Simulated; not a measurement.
# Na2As4In2Rb4, a composed functional: a self-consistent calculation at fixed positions

Program: an electronic-structure code (development build), plane waves with its own PAW datasets. The cell is a known structure type with other elements put in, at an estimated volume, with no exact symmetry. It was generated, and needn't be a real material.

## Input

Lengths are in Å, energies in eV and positions fractional. Keys for the starting density, mixing and convergence are left out.

```yaml
crystal:
  lattice:
    - [0.01953299, -0.01997208, 7.02257635]
    - [6.88931149, -0.0082099, 0.01949851]
    - [3.42562066, 7.81126327, -3.52404719]
  atoms:
    - { symbol: Na, position: [0.19079, 0.065908, 0.947404] }
    - { symbol: Na, position: [0.735997, 0.028701, 0.987254] }
    - { symbol: As, position: [0.587231, 0.579222, 0.241762] }
    - { symbol: As, position: [0.372244, 0.39777, 0.776957] }
    - { symbol: As, position: [0.889142, 0.819644, 0.772231] }
    - { symbol: As, position: [0.058271, 0.170937, 0.173952] }
    - { symbol: In, position: [0.760368, 0.471276, 0.024047] }
    - { symbol: In, position: [0.227748, 0.516462, 0.047055] }
    - { symbol: Rb, position: [0.8262, 0.395189, 0.634937] }
    - { symbol: Rb, position: [0.17885, 0.517627, 0.411082] }
    - { symbol: Rb, position: [0.626429, 0.0872, 0.348395] }
    - { symbol: Rb, position: [0.325131, 0.933083, 0.647216] }
kpoints:
  mp_grid: { grid: [3, 3, 3], shift: [0.0, 0.0, 0.0] }
magnetization:
  spin_polarized: false
scf:
  occupations: { method: fermi_dirac }
  lower_state_search: "off"
hamiltonian:
  pseudopotentials: { kind: paw }
  xc: { exchange: rpw86, correlation: vwn5 }
basis:
  ecutwfc: 420
```

## Result

- Free energy: -47513.3856 eV per cell, -3959.4488 eV per atom (its zero depends on the PAW datasets)
- Energy extrapolated to zero smearing: -47513.3771 eV per cell
- Valence electrons: 140
- k-points at the start of the run: 14
- Spin: not polarised

Electrons near each atom are the smooth valence density's integral over a sphere (radii in Å: Na 1.40, As 1.40, In 1.40, Rb 1.40). The spheres may overlap, only waves up to 11 Å⁻¹ are summed, and the values aren't ionic charges.

| Atom | Electrons |
|---|---|
| Na 1 | 8.32 |
| Na 2 | 8.31 |
| As 3 | 14.05 |
| As 4 | 14.04 |
| As 5 | 13.98 |
| As 6 | 14.18 |
| In 7 | 11.46 |
| In 8 | 11.47 |
| Rb 9 | 7.50 |
| Rb 10 | 7.51 |
| Rb 11 | 7.50 |
| Rb 12 | 7.47 |

Long-wave Fourier components of the smooth valence density, as its integral over the cell times exp(-iG·r), in electrons:

| h k l | d, Å | Re | Im |
|---|---|---|---|
| 0 0 1 | 7.805 | 30.1 | 1.20 |
| 1 0 -1 | 6.418 | 4.34 | -2.87 |
| 1 0 0 | 6.391 | 4.65 | 0.40 |
| 0 1 0 | 6.308 | -17.5 | -11.4 |
| 0 1 1 | 6.297 | -11.6 | 1.16 |
| 1 1 0 | 4.932 | 4.94 | 0.98 |
| 1 -1 -1 | 4.904 | -1.56 | 0.21 |
| 1 0 -2 | 4.192 | 9.40 | 6.72 |
| 1 1 -1 | 4.180 | 29.3 | 3.62 |
| 1 0 1 | 4.169 | 13.0 | 4.26 |
| 1 1 1 | 4.159 | -21.6 | -9.49 |
| 0 1 -1 | 4.157 | 6.28 | -14.9 |
| 1 -1 -2 | 4.157 | -38.9 | -0.77 |
| 1 -1 0 | 4.148 | 24.9 | 6.25 |

This state isn't known to be the ground state.
